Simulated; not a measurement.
# Al2Si2Cl2, r2SCAN: a self-consistent calculation at fixed positions

Program: an electronic-structure code (development build), plane waves with its own PAW datasets. The cell is a known structure type with other elements put in, at an estimated volume. It was generated, and needn't be a real material.

## Input

Lengths are in Å, energies in eV and positions fractional. Keys for the starting density, mixing and convergence are left out.

```yaml
crystal:
  lattice:
    - [3.820195, 0.0, 0.0]
    - [0.0, 3.809642, 0.0]
    - [0.0, 0.0, 8.094171]
  atoms:
    - { symbol: Al, position: [0.0, 0.5, 0.07] }
    - { symbol: Al, position: [0.5, 0.0, 0.93] }
    - { symbol: Si, position: [0.0, 0.0, 0.94] }
    - { symbol: Si, position: [0.5, 0.5, 0.06] }
    - { symbol: Cl, position: [0.0, 0.0, 0.3] }
    - { symbol: Cl, position: [0.5, 0.5, 0.7] }
kpoints:
  mp_grid: { grid: [5, 5, 3], shift: [0.5, 0.0, 0.0] }
magnetization:
  spin_polarized: false
scf:
  occupations: { method: fermi_dirac }
  lower_state_search: "off"
hamiltonian:
  pseudopotentials: { kind: paw }
  xc: r2scan
basis:
  ecutwfc: 500
```

## Result

- Free energy: -4514.2978 eV per cell, -752.3830 eV per atom (its zero depends on the PAW datasets)
- Energy extrapolated to zero smearing: -4514.2647 eV per cell
- Valence electrons: 28
- k-points at the start of the run: 18
- Spin: not polarised

Electrons near each atom are the smooth valence density's integral over a sphere (radii in Å: Al 1.40, Si 1.40, Cl 1.28). The spheres may overlap, only waves up to 11 Å⁻¹ are summed, and the values aren't ionic charges.

| Atom | Electrons |
|---|---|
| Al 1 | 3.58 |
| Al 2 | 3.58 |
| Si 3 | 4.39 |
| Si 4 | 4.39 |
| Cl 5 | 6.14 |
| Cl 6 | 6.14 |

Long-wave Fourier components of the smooth valence density, as its integral over the cell times exp(-iG·r), in electrons:

| h k l | d, Å | Re | Im |
|---|---|---|---|
| 0 0 1 | 8.094 | 6.54 | 0.00 |
| 0 0 2 | 4.047 | -3.07 | 0.00 |
| 1 0 1 | 3.455 | 0.00 | -7.33 |
| 1 0 -1 | 3.455 | 0.00 | 7.33 |
| 0 1 1 | 3.447 | 0.00 | -6.06 |
| 0 1 -1 | 3.447 | 0.00 | 6.06 |
| 1 0 2 | 2.778 | 0.00 | 4.25 |
| 1 0 -2 | 2.778 | 0.00 | -4.25 |
| 0 1 2 | 2.774 | 0.00 | 5.48 |
| 0 1 -2 | 2.774 | 0.00 | -5.48 |
| 0 0 3 | 2.698 | 6.00 | 0.00 |
| 1 1 0 | 2.697 | 6.95 | 0.00 |
| 1 -1 0 | 2.697 | 6.95 | 0.00 |
| 1 1 1 | 2.559 | -0.71 | 0.00 |

This state isn't known to be the ground state.
